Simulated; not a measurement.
# Cu5Zr, PBE: a self-consistent calculation at fixed positions

Program: an electronic-structure code (development build), plane waves with its own PAW datasets. The cell is strained, with displaced atoms. It was generated, and needn't be a real material.

## Input

Lengths are in Å, energies in eV and positions fractional. Keys for the starting density, mixing and convergence are left out.

```yaml
crystal:
  lattice:
    - [0.02453, 3.342468, 3.418501]
    - [3.407599, 0.008525, 3.434507]
    - [3.399164, 3.350039, 0.016959]
  atoms:
    - { symbol: Cu, position: [0.245315, 0.263111, 0.235653] }
    - { symbol: Cu, position: [0.628991, 0.636028, 0.59136] }
    - { symbol: Cu, position: [0.102495, 0.640987, 0.640089] }
    - { symbol: Cu, position: [0.660777, 0.579768, 0.16412] }
    - { symbol: Cu, position: [0.633975, 0.117833, 0.613983] }
    - { symbol: Zr, position: [0.999521, 0.012848, 0.977881] }
kpoints:
  mp_grid: { grid: [5, 5, 5], shift: [0.5, 0.5, 0.5] }
magnetization:
  spin_polarized: false
scf:
  occupations: { method: fermi_dirac }
  lower_state_search: "off"
hamiltonian:
  pseudopotentials: { kind: paw }
  xc: pbe
basis:
  ecutwfc: 420
```

## Result

- Free energy: -37309.7028 eV per cell, -6218.2838 eV per atom (its zero depends on the PAW datasets)
- Energy extrapolated to zero smearing: -37309.6518 eV per cell
- Valence electrons: 107
- k-points at the start of the run: 63
- Spin: not polarised

Electrons near each atom are the smooth valence density's integral over a sphere (radii in Å: Cu 1.40, Zr 1.40). The spheres may overlap, only waves up to 11 Å⁻¹ are summed, and the values aren't ionic charges.

| Atom | Electrons |
|---|---|
| Cu 1 | 18.60 |
| Cu 2 | 19.17 |
| Cu 3 | 19.09 |
| Cu 4 | 19.30 |
| Cu 5 | 19.14 |
| Zr 6 | 10.04 |

Long-wave Fourier components of the smooth valence density, as its integral over the cell times exp(-iG·r), in electrons:

| h k l | d, Å | Re | Im |
|---|---|---|---|
| 1 1 1 | 3.926 | -19.0 | -2.65 |
| 0 1 0 | 3.912 | -16.7 | 4.83 |
| 0 0 1 | 3.900 | -18.6 | 2.92 |
| 1 0 0 | 3.888 | -9.39 | 11.6 |
| 1 1 0 | 3.418 | -9.62 | 0.38 |
| 0 1 1 | 3.391 | -11.8 | 0.60 |
| 1 0 1 | 3.342 | 0.65 | -2.28 |
| 1 2 1 | 2.419 | 17.2 | -3.35 |
| 1 0 -1 | 2.396 | 17.0 | -9.30 |
| 2 1 1 | 2.390 | 16.2 | -6.31 |
| 0 1 -1 | 2.389 | 18.1 | -13.0 |
| 1 1 2 | 2.386 | 18.6 | 3.45 |
| 1 -1 0 | 2.375 | 15.8 | -5.67 |
| 2 2 1 | 2.062 | 21.1 | -26.6 |

This state isn't known to be the ground state.
